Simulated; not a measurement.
# Ca2NBi, PBE with spin-orbit coupling: a self-consistent calculation at fixed positions

Program: an electronic-structure code (development build), plane waves with its own PAW datasets. The cell is a known structure type with other elements put in, at an estimated volume. It was generated, and needn't be a real material.

## Input

Lengths are in Å, energies in eV and positions fractional. Keys for the starting density, mixing and convergence are left out.

```yaml
crystal:
  lattice:
    - [3.824329, 0.0, 0.0]
    - [-1.912165, 3.311968, 0.0]
    - [0.0, -2.207975, 7.079279]
  atoms:
    - { symbol: Ca, position: [0.2277, 0.4554, 0.6831] }
    - { symbol: Ca, position: [0.7723, 0.5446, 0.3169] }
    - { symbol: "N", position: [0.5, 0.0, 0.5] }
    - { symbol: Bi, position: [0.0, 0.0, 0.0] }
kpoints:
  mp_grid: { grid: [6, 6, 3], shift: [0.0, 0.0, 0.5] }
magnetization:
  noncollinear: true
  spin_orbit: true
scf:
  occupations: { method: fermi_dirac, width: 0.0298 }
hamiltonian:
  pseudopotentials: { kind: paw_fr }
  xc: pbe
basis:
  ecutwfc: 420
```

## Result

- Free energy: -16458.5248 eV per cell, -4114.6312 eV per atom (its zero depends on the PAW datasets)
- Energy extrapolated to zero smearing: -16458.5170 eV per cell
- Valence electrons: 40
- k-points at the start of the run: 108 (the crystal's symmetry wasn't imposed)
- Spin: spinor wavefunctions, with every site's spin moment under 0.01 μB

Electrons near each atom are the smooth valence density's integral over a sphere (radii in Å: Ca 1.40, N 1.02, Bi 1.40). The spheres may overlap, only waves up to 11 Å⁻¹ are summed, and the values aren't ionic charges.

| Atom | Electrons |
|---|---|
| Ca 1 | 8.55 |
| Ca 2 | 8.55 |
| N 3 | 4.61 |
| Bi 4 | 13.00 |

Long-wave Fourier components of the smooth valence density, as its integral over the cell times exp(-iG·r), in electrons:

| h k l | d, Å | Re | Im |
|---|---|---|---|
| 0 0 1 | 7.079 | 1.16 | 0.00 |
| 0 0 2 | 3.540 | 4.73 | 0.00 |
| 0 1 -1 | 3.272 | 6.59 | 0.00 |
| 1 -1 0 | 3.272 | 6.59 | 0.00 |
| 1 0 0 | 3.272 | 6.59 | 0.00 |
| 0 1 0 | 3.162 | 0.77 | 0.00 |
| 1 -1 1 | 3.162 | 0.77 | 0.00 |
| 1 0 -1 | 3.162 | 0.77 | 0.00 |
| 1 -1 -1 | 2.810 | 19.7 | 0.00 |
| 0 1 -2 | 2.810 | 19.7 | 0.00 |
| 1 0 1 | 2.810 | 19.7 | 0.00 |
| 0 1 1 | 2.612 | 10.1 | 0.00 |
| 1 -1 2 | 2.612 | 10.1 | 0.00 |
| 1 0 -2 | 2.612 | 10.1 | 0.00 |

This state isn't known to be the ground state.
